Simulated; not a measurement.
# Cl5F11, PBE: a self-consistent calculation at fixed positions

Program: an electronic-structure code (development build), plane waves with its own PAW datasets. The cell is a crystal's, with a point defect. It was generated, and needn't be a real material.

## Input

Lengths are in Å, energies in eV and positions fractional. Keys for the starting density, mixing and convergence are left out.

```yaml
crystal:
  lattice:
    - [8.827249, -0.005875, 0.009949]
    - [-0.004057, 6.087264, -0.06897]
    - [0.005099, -0.051189, 4.484644]
  atoms:
    - { symbol: Cl, position: [0.160211, 0.286422, 0.409619] }
    - { symbol: Cl, position: [0.3464, 0.742866, 0.892111] }
    - { symbol: Cl, position: [0.668502, 0.241027, 0.119326] }
    - { symbol: Cl, position: [0.838137, 0.704539, 0.649033] }
    - { symbol: F, position: [0.05626, 0.231414, 0.162923] }
    - { symbol: F, position: [0.458893, 0.754068, 0.58516] }
    - { symbol: F, position: [0.533543, 0.254331, 0.372554] }
    - { symbol: F, position: [0.967729, 0.740007, 0.883918] }
    - { symbol: F, position: [0.156598, 0.540783, 0.435355] }
    - { symbol: F, position: [0.341093, 0.484132, 0.889958] }
    - { symbol: F, position: [0.651612, 0.980917, 0.157731] }
    - { symbol: F, position: [0.829826, 0.038593, 0.689288] }
    - { symbol: F, position: [0.847434, 0.459626, 0.65934] }
    - { symbol: F, position: [0.629509, 0.524481, 0.108027] }
    - { symbol: F, position: [0.375368, 0.019489, 0.877495] }
    - { symbol: Cl, position: [0.133892, 0.964336, 0.395288] }
kpoints:
  mp_grid: { grid: [2, 3, 4], shift: [0.5, 0.0, 0.5] }
magnetization:
  spin_polarized: false
scf:
  occupations: { method: fermi_dirac, width: 0.1425 }
  lower_state_search: "off"
hamiltonian:
  pseudopotentials: { kind: paw }
  xc: pbe
basis:
  ecutwfc: 420
```

## Result

- Free energy: -14262.0005 eV per cell, -891.3750 eV per atom (its zero depends on the PAW datasets)
- Energy extrapolated to zero smearing: -14261.9979 eV per cell
- Valence electrons: 112
- k-points at the start of the run: 12
- Spin: not polarised

Electrons near each atom are the smooth valence density's integral over a sphere (radii in Å: Cl 1.28, F 0.96). The spheres may overlap, only waves up to 11 Å⁻¹ are summed, and the values aren't ionic charges.

| Atom | Electrons |
|---|---|
| Cl 1 | 8.30 |
| Cl 2 | 7.35 |
| Cl 3 | 7.24 |
| Cl 4 | 7.68 |
| F 5 | 6.94 |
| F 6 | 6.65 |
| F 7 | 6.70 |
| F 8 | 6.76 |
| F 9 | 6.85 |
| F 10 | 6.80 |
| F 11 | 6.77 |
| F 12 | 6.61 |
| F 13 | 6.88 |
| F 14 | 6.69 |
| F 15 | 6.72 |
| Cl 16 | 6.48 |

Long-wave Fourier components of the smooth valence density, as its integral over the cell times exp(-iG·r), in electrons:

| h k l | d, Å | Re | Im |
|---|---|---|---|
| 1 0 0 | 8.827 | -2.21 | 0.08 |
| 0 1 0 | 6.086 | -2.62 | 0.01 |
| 1 -1 0 | 5.014 | -4.00 | 3.15 |
| 1 1 0 | 5.008 | 0.55 | 2.47 |
| 0 0 1 | 4.484 | 0.59 | 3.28 |
| 2 0 0 | 4.414 | -0.30 | -0.61 |
| 1 0 1 | 4.001 | -11.0 | 6.88 |
| 1 0 -1 | 3.994 | -8.64 | -0.63 |
| 0 1 -1 | 3.650 | 23.0 | 2.82 |
| 2 -1 0 | 3.575 | 19.6 | -1.27 |
| 0 1 1 | 3.571 | -17.7 | -0.81 |
| 2 1 0 | 3.571 | -15.0 | 2.41 |
| 1 -1 1 | 3.376 | 3.68 | -6.34 |
| 1 1 -1 | 3.370 | 3.32 | 1.60 |

This state isn't known to be the ground state.
